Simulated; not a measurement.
# FeCrF6, r2SCAN: a self-consistent calculation at fixed positions

Program: an electronic-structure code (development build), plane waves with its own PAW datasets. The cell is a known structure type with other elements put in, then strained and with its atoms displaced. It was generated, and needn't be a real material.

## Input

Lengths are in Å, energies in eV and positions fractional. Keys for the starting density, mixing and convergence are left out.

```yaml
crystal:
  lattice:
    - [2.501799, 4.287047, -0.03536]
    - [-2.482486, 4.275897, 0.023812]
    - [-0.060449, -2.860401, 4.572572]
  atoms:
    - { symbol: Fe, position: [0.575348, 0.488409, 0.503991], spin: 4.0 }
    - { symbol: Cr, position: [0.978299, 0.007424, 0.974758], spin: 3.0 }
    - { symbol: F, position: [0.253369, 0.650494, 0.788698] }
    - { symbol: F, position: [0.927537, 0.266628, 0.79379] }
    - { symbol: F, position: [0.604917, 0.976776, 0.781083] }
    - { symbol: F, position: [0.796184, 0.382066, 0.225713] }
    - { symbol: F, position: [0.060084, 0.786548, 0.239842] }
    - { symbol: F, position: [0.368293, 0.044103, 0.189739] }
kpoints:
  mp_grid: { grid: [5, 5, 4], shift: [0.5, 0.5, 0.5] }
magnetization:
  spin_polarized: true
scf:
  occupations: { method: fermi_dirac, width: 0.0719 }
hamiltonian:
  pseudopotentials: { kind: paw }
  xc: r2scan
total_charge: 1
basis:
  ecutwfc: 500
```

## Result

- Free energy: -12733.9541 eV per cell, -1591.7443 eV per atom (its zero depends on the PAW datasets)
- Energy extrapolated to zero smearing: -12733.9495 eV per cell
- Valence electrons: 71
- k-points at the start of the run: 50
- Spin: collinear
- Total spin moment of the cell: about 3.0 μB

Electrons near each atom are the smooth valence density's integral over a sphere (radii in Å: Fe 1.40, Cr 1.40, F 0.96). The spheres may overlap, only waves up to 11 Å⁻¹ are summed, and the values aren't ionic charges. The spin moments are the program's own, from other spheres that don't overlap.

| Atom | Electrons | Spin moment, μB |
|---|---|---|
| Fe 1 | 14.56 | 3.98 |
| Cr 2 | 15.48 | -1.43 |
| F 3 | 6.69 | 0.04 |
| F 4 | 6.75 | 0.10 |
| F 5 | 6.74 | 0.05 |
| F 6 | 6.72 | 0.11 |
| F 7 | 6.65 | 0.06 |
| F 8 | 6.70 | 0.07 |

Long-wave Fourier components of the smooth valence density, as its integral over the cell times exp(-iG·r), in electrons:

| h k l | d, Å | Re | Im |
|---|---|---|---|
| 0 0 1 | 4.568 | 6.14 | 1.96 |
| 0 1 0 | 4.124 | 2.69 | -1.43 |
| 1 0 0 | 4.091 | 3.26 | 6.47 |
| 1 1 -1 | 4.090 | 2.54 | 1.58 |
| 1 0 -1 | 3.688 | 21.4 | -3.28 |
| 1 1 0 | 3.627 | 23.7 | -6.62 |
| 0 1 -1 | 3.610 | 22.7 | -1.36 |
| 0 1 1 | 2.704 | 20.6 | 0.03 |
| 1 1 -2 | 2.678 | 17.4 | -7.22 |
| 1 0 1 | 2.655 | 15.8 | -5.87 |
| 1 -1 0 | 2.492 | -0.59 | -4.81 |
| 2 1 -1 | 2.482 | -1.62 | -5.81 |
| 1 2 -1 | 2.472 | 9.46 | -2.10 |
| 1 0 -2 | 2.337 | -3.27 | 0.24 |

This state isn't known to be the ground state.
